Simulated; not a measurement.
# Ho7Si14Mn14, PBE: a self-consistent calculation at fixed positions

Program: an electronic-structure code (development build), plane waves with its own PAW datasets. The cell is a slab in vacuum. It was generated, and needn't be a real material.

## Input

Lengths are in Å, energies in eV and positions fractional. Keys for the starting density, mixing and convergence are left out.

```yaml
crystal:
  lattice:
    - [3.984694, 0.0, 0.0]
    - [0.023218, -3.963231, 0.0]
    - [0.0, 0.0, 48.43166]
  atoms:
    - { symbol: Ho, position: [0.470037, 0.431815, 0.098591] }
    - { symbol: Ho, position: [0.97977, 0.936977, 0.207356] }
    - { symbol: Ho, position: [0.516606, 0.431785, 0.315432] }
    - { symbol: Ho, position: [0.893426, 0.944157, 0.419688] }
    - { symbol: Ho, position: [0.427656, 0.486044, 0.523206] }
    - { symbol: Ho, position: [0.866888, 0.930781, 0.63685] }
    - { symbol: Ho, position: [0.432967, 0.41383, 0.741051] }
    - { symbol: Si, position: [0.442273, 0.421151, 0.004624] }
    - { symbol: Si, position: [0.932328, 0.922716, 0.129296] }
    - { symbol: Si, position: [0.456114, 0.420532, 0.231899] }
    - { symbol: Si, position: [0.998963, 0.993024, 0.339417] }
    - { symbol: Si, position: [0.470089, 0.331547, 0.444735] }
    - { symbol: Si, position: [0.922925, 0.909733, 0.552507] }
    - { symbol: Si, position: [0.393986, 0.440073, 0.65686] }
    - { symbol: Si, position: [0.012776, 0.979827, 0.07215] }
    - { symbol: Si, position: [0.46689, 0.434723, 0.175483] }
    - { symbol: Si, position: [0.964238, 0.968152, 0.282359] }
    - { symbol: Si, position: [0.375568, 0.496119, 0.386204] }
    - { symbol: Si, position: [0.928821, 0.939695, 0.498749] }
    - { symbol: Si, position: [0.48234, 0.413644, 0.609447] }
    - { symbol: Si, position: [0.889911, 0.958192, 0.721746] }
    - { symbol: Mn, position: [0.509152, 0.907961, 0.045203] }
    - { symbol: Mn, position: [0.918618, 0.423706, 0.150099] }
    - { symbol: Mn, position: [0.443238, 0.897319, 0.255266] }
    - { symbol: Mn, position: [0.863012, 0.434435, 0.365831] }
    - { symbol: Mn, position: [0.457755, 0.975578, 0.477346] }
    - { symbol: Mn, position: [0.914184, 0.428539, 0.579699] }
    - { symbol: Mn, position: [0.364416, 0.9572, 0.688596] }
    - { symbol: Mn, position: [0.941437, 0.365942, 0.035178] }
    - { symbol: Mn, position: [0.414008, 0.888097, 0.143398] }
    - { symbol: Mn, position: [0.949993, 0.521095, 0.255146] }
    - { symbol: Mn, position: [0.402155, 0.915901, 0.366794] }
    - { symbol: Mn, position: [0.976835, 0.444472, 0.476832] }
    - { symbol: Mn, position: [0.431409, 0.935421, 0.584401] }
    - { symbol: Mn, position: [0.846745, 0.390024, 0.691584] }
kpoints:
  mp_grid: { grid: [5, 5, 1], shift: [0.5, 0.5, 0.0] }
magnetization:
  spin_polarized: false
scf:
  occupations: { method: fermi_dirac, width: 0.0428 }
  lower_state_search: "off"
hamiltonian:
  pseudopotentials: { kind: paw }
  xc: pbe
basis:
  ecutwfc: 420
```

## Result

- Free energy: -142703.1937 eV per cell, -4077.2341 eV per atom (its zero depends on the PAW datasets)
- Energy extrapolated to zero smearing: -142702.3520 eV per cell
- Valence electrons: 413
- k-points at the start of the run: 13
- Spin: not polarised

Electrons near each atom are the smooth valence density's integral over a sphere (radii in Å: Ho 1.40, Si 1.40, Mn 1.40). The spheres may overlap, only waves up to 11 Å⁻¹ are summed, and the values aren't ionic charges.

| Atom | Electrons |
|---|---|
| Ho 1 | 18.97 |
| Ho 2 | 18.96 |
| Ho 3 | 18.96 |
| Ho 4 | 18.97 |
| Ho 5 | 19.00 |
| Ho 6 | 19.01 |
| Ho 7 | 18.99 |
| Si 8 | 2.97 |
| Si 9 | 4.34 |
| Si 10 | 3.87 |
| Si 11 | 3.83 |
| Si 12 | 3.65 |
| Si 13 | 3.56 |
| Si 14 | 3.60 |
| Si 15 | 3.48 |
| Si 16 | 3.60 |
| Si 17 | 3.62 |
| Si 18 | 4.41 |
| Si 19 | 4.09 |
| Si 20 | 3.89 |
| Si 21 | 3.56 |
| Mn 22 | 14.41 |
| Mn 23 | 15.05 |
| Mn 24 | 15.00 |
| Mn 25 | 15.02 |
| Mn 26 | 15.03 |
| Mn 27 | 14.69 |
| Mn 28 | 14.53 |
| Mn 29 | 14.39 |
| Mn 30 | 15.10 |
| Mn 31 | 15.00 |
| Mn 32 | 15.25 |
| Mn 33 | 14.80 |
| Mn 34 | 14.66 |
| Mn 35 | 14.60 |

Long-wave Fourier components of the smooth valence density, as the integral over the cell of the density times exp(-iG·r), in electrons:

| h k l | d, Å | Re | Im |
|---|---|---|---|
| 0 0 1 | 48.432 | -91.1 | -79.6 |
| 0 0 2 | 24.216 | -10.0 | -86.3 |
| 0 0 3 | 16.144 | 24.3 | -36.3 |
| 0 0 4 | 12.108 | 4.47 | 3.42 |
| 0 0 5 | 9.686 | -24.3 | -8.19 |
| 0 0 6 | 8.072 | -3.49 | -31.5 |
| 0 0 7 | 6.919 | 4.57 | -11.0 |
| 0 0 8 | 6.054 | 29.3 | 11.4 |
| 0 0 9 | 5.381 | -20.3 | -63.1 |
| 0 0 10 | 4.843 | -24.8 | -2.18 |
| 0 0 11 | 4.403 | -32.8 | -11.9 |
| 0 0 12 | 4.036 | 8.57 | 5.53 |
| 1 0 0 | 3.985 | -24.9 | 15.5 |
| 1 0 1 | 3.971 | 0.74 | -15.6 |

This state isn't known to be the ground state. Spin polarisation was switched off, and a magnetic state may lie much lower.
